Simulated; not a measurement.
# B2, LDA with spin-orbit coupling: a self-consistent calculation at fixed positions

Program: an electronic-structure code (development build), plane waves with its own PAW datasets. The cell is a crystal's, with a point defect. It was generated, and needn't be a real material.

## Input

Lengths are in Å, energies in eV and positions fractional. Keys for the starting density, mixing and convergence are left out.

```yaml
crystal:
  lattice:
    - [1.632373, 2.821567, 0.00636]
    - [-1.623207, 2.816275, 0.00167]
    - [0.005395, 0.005333, 3.720863]
  atoms:
    - { symbol: B, position: [0.325333, 0.323919, 0.499497] }
    - { symbol: B, position: [0.68757, 0.661804, 0.496443] }
kpoints:
  mp_grid: { grid: [6, 6, 5], shift: [0.5, 0.5, 0.5] }
magnetization:
  noncollinear: true
  spin_orbit: true
scf:
  occupations: { method: methfessel_paxton, width: 0.1176 }
hamiltonian:
  pseudopotentials: { kind: paw_fr }
  xc: lda
basis:
  ecutwfc: 420
```

## Result

- Free energy: -295.7942 eV per cell, -147.8971 eV per atom (its zero depends on the PAW datasets)
- Energy extrapolated to zero smearing: -295.7939 eV per cell
- Valence electrons: 6
- k-points at the start of the run: 90
- Spin: spinor wavefunctions, with every site's spin moment under 0.01 μB

Electrons near each atom are the smooth valence density's integral over a sphere (radii in Å: B 1.15). The spheres may overlap, only waves up to 11 Å⁻¹ are summed, and the values aren't ionic charges.

| Atom | Electrons |
|---|---|
| B 1 | 2.57 |
| B 2 | 2.57 |

Long-wave Fourier components of the smooth valence density, as its integral over the cell times exp(-iG·r), in electrons:

| h k l | d, Å | Re | Im |
|---|---|---|---|
| 0 0 1 | 3.721 | -3.56 | -0.05 |
| 1 0 0 | 2.823 | -0.84 | 0.03 |
| 1 1 0 | 2.819 | -1.29 | -0.01 |
| 0 1 0 | 2.815 | -1.00 | -0.04 |
| 1 0 1 | 2.253 | 0.55 | -0.02 |
| 1 1 1 | 2.250 | 0.85 | 0.01 |
| 0 1 -1 | 2.246 | 0.65 | 0.02 |
| 1 0 -1 | 2.245 | 0.53 | -0.03 |
| 0 1 1 | 2.244 | 0.66 | 0.04 |
| 1 1 -1 | 2.244 | 0.86 | -0.01 |
| 0 0 2 | 1.860 | 1.10 | 0.03 |
| 2 1 0 | 1.630 | 0.05 | 0.00 |
| 1 -1 0 | 1.628 | -0.07 | 0.01 |
| 1 2 0 | 1.625 | 0.11 | 0.01 |

This state isn't known to be the ground state.
